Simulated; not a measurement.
# BAg5, a composed functional: a self-consistent calculation at fixed positions

Program: an electronic-structure code (development build), plane waves with its own PAW datasets. The cell is a known structure type with other elements put in, at an estimated volume. It was generated, and needn't be a real material.

## Input

Lengths are in Å, energies in eV and positions fractional. Keys for the starting density, mixing and convergence are left out.

```yaml
crystal:
  lattice:
    - [0.0, 3.748506, 3.748506]
    - [3.748506, 0.0, 3.748506]
    - [3.748506, 3.748506, 0.0]
  atoms:
    - { symbol: B, position: [0.0, 0.0, 0.0] }
    - { symbol: Ag, position: [0.25, 0.25, 0.25] }
    - { symbol: Ag, position: [0.625, 0.625, 0.625] }
    - { symbol: Ag, position: [0.125, 0.625, 0.625] }
    - { symbol: Ag, position: [0.625, 0.625, 0.125] }
    - { symbol: Ag, position: [0.625, 0.125, 0.625] }
kpoints:
  mp_grid: { grid: [4, 4, 4], shift: [0.0, 0.0, 0.0] }
magnetization:
  spin_polarized: false
scf:
  occupations: { method: gaussian, width: 0.0199 }
  lower_state_search: "off"
hamiltonian:
  pseudopotentials: { kind: paw }
  xc: { exchange: r2scan, correlation: pbesol }
basis:
  ecutwfc: 500
```

## Result

- Free energy: -38214.1397 eV per cell, -6369.0233 eV per atom (its zero depends on the PAW datasets)
- Energy extrapolated to zero smearing: -38214.1387 eV per cell
- Valence electrons: 98
- k-points at the start of the run: 8
- Spin: not polarised

Electrons near each atom are the smooth valence density's integral over a sphere (radii in Å: B 1.15, Ag 1.40). The spheres may overlap, only waves up to 11 Å⁻¹ are summed, and the values aren't ionic charges.

| Atom | Electrons |
|---|---|
| B 1 | 1.97 |
| Ag 2 | 17.91 |
| Ag 3 | 18.25 |
| Ag 4 | 18.25 |
| Ag 5 | 18.25 |
| Ag 6 | 18.25 |

Long-wave Fourier components of the smooth valence density, as its integral over the cell times exp(-iG·r), in electrons:

| h k l | d, Å | Re | Im |
|---|---|---|---|
| 0 1 0 | 4.328 | -19.9 | 6.39 |
| 1 0 0 | 4.328 | -19.9 | 6.39 |
| 0 0 1 | 4.328 | -19.9 | 6.39 |
| 1 1 1 | 4.328 | -19.9 | -6.39 |
| 1 1 0 | 3.748 | -12.8 | 0.00 |
| 0 1 1 | 3.748 | -12.8 | 0.00 |
| 1 0 1 | 3.748 | -12.8 | 0.00 |
| 1 2 1 | 2.651 | 12.4 | 0.00 |
| 1 -1 0 | 2.651 | 12.4 | 0.00 |
| 2 1 1 | 2.651 | 12.4 | 0.00 |
| 0 1 -1 | 2.651 | 12.4 | 0.00 |
| 1 0 -1 | 2.651 | 12.4 | 0.00 |
| 1 1 2 | 2.651 | 12.4 | 0.00 |
| 0 2 1 | 2.260 | 14.4 | 23.6 |

This state isn't known to be the ground state.
